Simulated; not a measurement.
# Ta2B4, a composed functional: a self-consistent calculation at fixed positions

Program: an electronic-structure code (development build), plane waves with its own PAW datasets. The cell is a known structure type with other elements put in, at an estimated volume, with no exact symmetry. It was generated, and needn't be a real material.

## Input

Lengths are in Å, energies in eV and positions fractional. Keys for the starting density, mixing and convergence are left out.

```yaml
crystal:
  lattice:
    - [4.79162712, 2.75700275, -0.01261349]
    - [-1.6111043, 2.7810714, -0.01359323]
    - [0.00050954, -0.01605014, 3.32556536]
  atoms:
    - { symbol: Ta, position: [0.998023, 0.986871, 0.019129] }
    - { symbol: Ta, position: [0.499568, 0.497653, 0.994239] }
    - { symbol: B, position: [0.162304, 0.491623, 0.500766] }
    - { symbol: B, position: [0.670069, 0.000412, 0.489377] }
    - { symbol: B, position: [0.330354, 0.979479, 0.501126] }
    - { symbol: B, position: [0.831661, 0.495593, 0.507711] }
kpoints:
  mp_grid: { grid: [3, 6, 5], shift: [0.0, 0.5, 0.0] }
magnetization:
  spin_polarized: false
scf:
  occupations: { method: fermi_dirac }
  lower_state_search: "off"
hamiltonian:
  pseudopotentials: { kind: paw }
  xc: { exchange: pbe, correlation: lyp }
basis:
  ecutwfc: 420
```

## Result

- Free energy: -20465.5079 eV per cell, -3410.9180 eV per atom (its zero depends on the PAW datasets)
- Energy extrapolated to zero smearing: -20465.4816 eV per cell
- Valence electrons: 38
- k-points at the start of the run: 45
- Spin: not polarised

Electrons near each atom are the smooth valence density's integral over a sphere (radii in Å: Ta 1.40, B 1.15). The spheres may overlap, only waves up to 11 Å⁻¹ are summed, and the values aren't ionic charges.

| Atom | Electrons |
|---|---|
| Ta 1 | 11.45 |
| Ta 2 | 11.41 |
| B 3 | 3.26 |
| B 4 | 3.26 |
| B 5 | 3.23 |
| B 6 | 3.29 |

Long-wave Fourier components of the smooth valence density, as the integral over the cell of the density times exp(-iG·r), in electrons:

| h k l | d, Å | Re | Im |
|---|---|---|---|
| 1 0 0 | 5.528 | 0.12 | 0.15 |
| 0 0 1 | 3.325 | 8.24 | -0.65 |
| 0 1 0 | 3.214 | -0.03 | 0.57 |
| 1 0 -1 | 2.855 | -0.16 | 0.96 |
| 1 0 1 | 2.844 | -0.07 | -0.88 |
| 1 -1 0 | 2.782 | 9.27 | -0.37 |
| 1 1 0 | 2.775 | 9.48 | 0.52 |
| 2 0 0 | 2.764 | 9.26 | 0.14 |
| 0 1 -1 | 2.321 | -0.08 | 1.10 |
| 0 1 1 | 2.301 | 0.02 | -0.56 |
| 1 1 -1 | 2.141 | 8.99 | 0.84 |
| 1 -1 1 | 2.139 | 9.31 | -0.71 |
| 2 0 -1 | 2.131 | 9.23 | 0.46 |
| 1 -1 -1 | 2.128 | 9.10 | -0.05 |

This state isn't known to be the ground state.
